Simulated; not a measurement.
# PdI2Cs2Br4, PBE: a self-consistent calculation at fixed positions

Program: an electronic-structure code (development build), plane waves with its own PAW datasets. The cell matches entry 1535198 of the Crystallography Open Database, at 1.002 times its volume per atom.

## Input

Lengths are in Å, energies in eV and positions fractional. Keys for the starting density, mixing and convergence are left out.

```yaml
crystal:
  lattice:
    - [-4.247338, 4.247338, 4.545366]
    - [4.247338, -4.247338, 4.545366]
    - [4.247338, 4.247338, -4.545366]
  atoms:
    - { symbol: Pd, position: [0.0, 0.0, 0.0] }
    - { symbol: I, position: [0.34815, 0.34815, 0.0] }
    - { symbol: I, position: [0.65185, 0.65185, 0.0] }
    - { symbol: Cs, position: [0.75, 0.25, 0.5] }
    - { symbol: Cs, position: [0.25, 0.75, 0.5] }
    - { symbol: Br, position: [0.20356, 0.20356, 0.40712] }
    - { symbol: Br, position: [0.20356, 0.79644, 0.0] }
    - { symbol: Br, position: [0.79644, 0.79644, 0.59288] }
    - { symbol: Br, position: [0.79644, 0.20356, 0.0] }
kpoints:
  mp_grid: { grid: [3, 3, 3], shift: [0.0, 0.0, 0.0] }
magnetization:
  spin_polarized: false
scf:
  occupations: { method: gaussian, width: 0.0185 }
  lower_state_search: "off"
hamiltonian:
  pseudopotentials: { kind: paw }
  xc: pbe
total_charge: 1
basis:
  ecutwfc: 420
```

## Result

- Free energy: -44485.5585 eV per cell, -4942.8398 eV per atom (its zero depends on the PAW datasets)
- Energy extrapolated to zero smearing: -44485.5549 eV per cell
- Valence electrons: 97
- k-points at the start of the run: 6
- Spin: not polarised

Electrons near each atom are the smooth valence density's integral over a sphere (radii in Å: Pd 1.40, I 1.40, Cs 1.40, Br 1.40). The spheres may overlap, only waves up to 11 Å⁻¹ are summed, and the values aren't ionic charges.

| Atom | Electrons |
|---|---|
| Pd 1 | 17.27 |
| I 2 | 14.93 |
| I 3 | 14.93 |
| Cs 4 | 6.66 |
| Cs 5 | 6.66 |
| Br 6 | 6.03 |
| Br 7 | 6.03 |
| Br 8 | 6.03 |
| Br 9 | 6.03 |

Long-wave Fourier components of the smooth valence density, as its integral over the cell times exp(-iG·r), in electrons:

| h k l | d, Å | Re | Im |
|---|---|---|---|
| 0 1 0 | 6.207 | 5.58 | 0.00 |
| 0 1 -1 | 6.207 | 5.58 | 0.00 |
| 1 0 0 | 6.207 | 5.58 | 0.00 |
| 1 0 -1 | 6.207 | 5.58 | 0.00 |
| 0 0 1 | 6.007 | 33.7 | 0.00 |
| 1 -1 0 | 6.007 | 33.7 | 0.00 |
| 1 1 -1 | 4.545 | 14.2 | 0.00 |
| 1 -1 1 | 4.247 | 34.4 | 0.00 |
| 1 -1 -1 | 4.247 | 34.4 | 0.00 |
| 0 2 -1 | 3.625 | 14.8 | 0.00 |
| 1 1 0 | 3.625 | 14.8 | 0.00 |
| 1 1 -2 | 3.625 | 14.8 | 0.00 |
| 2 0 -1 | 3.625 | 14.8 | 0.00 |
| 0 1 1 | 3.505 | -3.82 | 0.00 |

This state isn't known to be the ground state.
